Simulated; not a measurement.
# Cu6Sb2Se8, PBE: a self-consistent calculation at fixed positions

Program: an electronic-structure code (development build), plane waves with its own PAW datasets. The cell is a known structure type with other elements put in, at an estimated volume. It was generated, and needn't be a real material.

## Input

Lengths are in Å, energies in eV and positions fractional. Keys for the starting density, mixing and convergence are left out.

```yaml
crystal:
  lattice:
    - [7.836114, 0.0, 0.0]
    - [0.0, 6.781389, 0.0]
    - [0.0, 0.0, 6.496329]
  atoms:
    - { symbol: Cu, position: [0.0, 0.167, 0.5] }
    - { symbol: Cu, position: [0.5, 0.833, 0.0] }
    - { symbol: Cu, position: [0.249, 0.331, 0.0] }
    - { symbol: Cu, position: [0.251, 0.669, 0.5] }
    - { symbol: Cu, position: [0.751, 0.331, 0.0] }
    - { symbol: Cu, position: [0.749, 0.669, 0.5] }
    - { symbol: Sb, position: [0.0, 0.834, 0.0] }
    - { symbol: Sb, position: [0.5, 0.166, 0.5] }
    - { symbol: Se, position: [0.0, 0.832, 0.374] }
    - { symbol: Se, position: [0.5, 0.168, 0.874] }
    - { symbol: Se, position: [0.0, 0.167, 0.874] }
    - { symbol: Se, position: [0.5, 0.833, 0.374] }
    - { symbol: Se, position: [0.249, 0.332, 0.376] }
    - { symbol: Se, position: [0.251, 0.668, 0.876] }
    - { symbol: Se, position: [0.751, 0.332, 0.376] }
    - { symbol: Se, position: [0.749, 0.668, 0.876] }
kpoints:
  mp_grid: { grid: [3, 3, 3], shift: [0.5, 0.0, 0.0] }
magnetization:
  spin_polarized: false
scf:
  occupations: { method: fermi_dirac }
  lower_state_search: "off"
hamiltonian:
  pseudopotentials: { kind: paw }
  xc: pbe
basis:
  ecutwfc: 420
```

## Result

- Free energy: -96473.5995 eV per cell, -6029.6000 eV per atom (its zero depends on the PAW datasets)
- Energy extrapolated to zero smearing: -96473.5880 eV per cell
- Valence electrons: 272
- k-points at the start of the run: 8
- Spin: not polarised

Electrons near each atom are the smooth valence density's integral over a sphere (radii in Å: Cu 1.40, Sb 1.40, Se 1.40). The spheres may overlap, only waves up to 11 Å⁻¹ are summed, and the values aren't ionic charges.

| Atom | Electrons |
|---|---|
| Cu 1 | 18.63 |
| Cu 2 | 18.63 |
| Cu 3 | 18.63 |
| Cu 4 | 18.63 |
| Cu 5 | 18.63 |
| Cu 6 | 18.63 |
| Sb 7 | 13.40 |
| Sb 8 | 13.40 |
| Se 9 | 15.23 |
| Se 10 | 15.23 |
| Se 11 | 15.25 |
| Se 12 | 15.25 |
| Se 13 | 15.22 |
| Se 14 | 15.22 |
| Se 15 | 15.22 |
| Se 16 | 15.22 |

Long-wave Fourier components of the smooth valence density, as its integral over the cell times exp(-iG·r), in electrons:

| h k l | d, Å | Re | Im |
|---|---|---|---|
| 0 1 0 | 6.781 | -3.66 | 0.00 |
| 1 1 0 | 5.128 | 0.00 | -9.63 |
| 1 -1 0 | 5.128 | 0.00 | 9.63 |
| 1 0 1 | 5.001 | -10.2 | -0.24 |
| 1 0 -1 | 5.001 | -10.2 | 0.24 |
| 0 1 1 | 4.691 | 0.41 | -9.23 |
| 0 1 -1 | 4.691 | -0.41 | -9.23 |
| 1 1 1 | 4.025 | -5.35 | 0.14 |
| 1 1 -1 | 4.025 | -5.35 | -0.14 |
| 1 -1 1 | 4.025 | -5.35 | 0.14 |
| 1 -1 -1 | 4.025 | -5.35 | -0.14 |
| 2 0 0 | 3.918 | -11.3 | 0.00 |
| 2 1 0 | 3.393 | 101 | 0.00 |
| 2 -1 0 | 3.393 | 101 | 0.00 |

This state isn't known to be the ground state.
